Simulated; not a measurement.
# In2Br2S2, PBE: a self-consistent calculation at fixed positions

Program: an electronic-structure code (development build), plane waves with its own PAW datasets. The cell is a known structure type with other elements put in, then strained and with its atoms displaced. It was generated, and needn't be a real material.

## Input

Lengths are in Å, energies in eV and positions fractional. Keys for the starting density, mixing and convergence are left out.

```yaml
crystal:
  lattice:
    - [6.178136, -0.023062, 0.02982]
    - [-0.015807, 4.260553, 0.040196]
    - [-0.158988, 0.082814, 8.757343]
  atoms:
    - { symbol: In, position: [0.035721, 0.233746, 0.197246] }
    - { symbol: In, position: [0.933143, 0.741294, 0.80099] }
    - { symbol: Br, position: [0.716179, 0.250098, 0.019933] }
    - { symbol: Br, position: [0.260841, 0.743073, 0.97661] }
    - { symbol: S, position: [0.373786, 0.263008, 0.36863] }
    - { symbol: S, position: [0.652462, 0.755298, 0.630325] }
kpoints:
  mp_grid: { grid: [3, 4, 2], shift: [0.5, 0.5, 0.0] }
magnetization:
  spin_polarized: false
scf:
  occupations: { method: fermi_dirac }
  lower_state_search: "off"
hamiltonian:
  pseudopotentials: { kind: paw }
  xc: pbe
basis:
  ecutwfc: 420
```

## Result

- Free energy: -18565.6781 eV per cell, -3094.2797 eV per atom (its zero depends on the PAW datasets)
- Energy extrapolated to zero smearing: -18565.6497 eV per cell
- Valence electrons: 52
- k-points at the start of the run: 12
- Spin: not polarised

Electrons near each atom are the smooth valence density's integral over a sphere (radii in Å: In 1.40, Br 1.40, S 1.32). The spheres may overlap, only waves up to 11 Å⁻¹ are summed, and the values aren't ionic charges.

| Atom | Electrons |
|---|---|
| In 1 | 11.30 |
| In 2 | 11.44 |
| Br 3 | 6.05 |
| Br 4 | 6.04 |
| S 5 | 4.96 |
| S 6 | 5.13 |

Long-wave Fourier components of the smooth valence density, as its integral over the cell times exp(-iG·r), in electrons:

| h k l | d, Å | Re | Im |
|---|---|---|---|
| 0 0 1 | 8.757 | 12.4 | 0.16 |
| 1 0 0 | 6.178 | 12.6 | 2.43 |
| 1 0 -1 | 5.080 | 18.8 | 0.20 |
| 1 0 1 | 5.017 | -1.36 | 0.13 |
| 0 0 2 | 4.378 | -7.04 | -0.02 |
| 0 1 0 | 4.260 | 0.06 | 0.06 |
| 0 1 1 | 3.859 | -23.3 | -1.19 |
| 0 1 -1 | 3.803 | 23.2 | 0.89 |
| 1 0 -2 | 3.595 | -17.1 | -0.59 |
| 1 0 2 | 3.550 | -8.91 | -2.09 |
| 1 -1 0 | 3.519 | 3.73 | -0.36 |
| 1 1 0 | 3.495 | -2.65 | 0.48 |
| 1 -1 -1 | 3.291 | -19.5 | -0.46 |
| 1 1 1 | 3.255 | -3.44 | -3.02 |

This state isn't known to be the ground state.
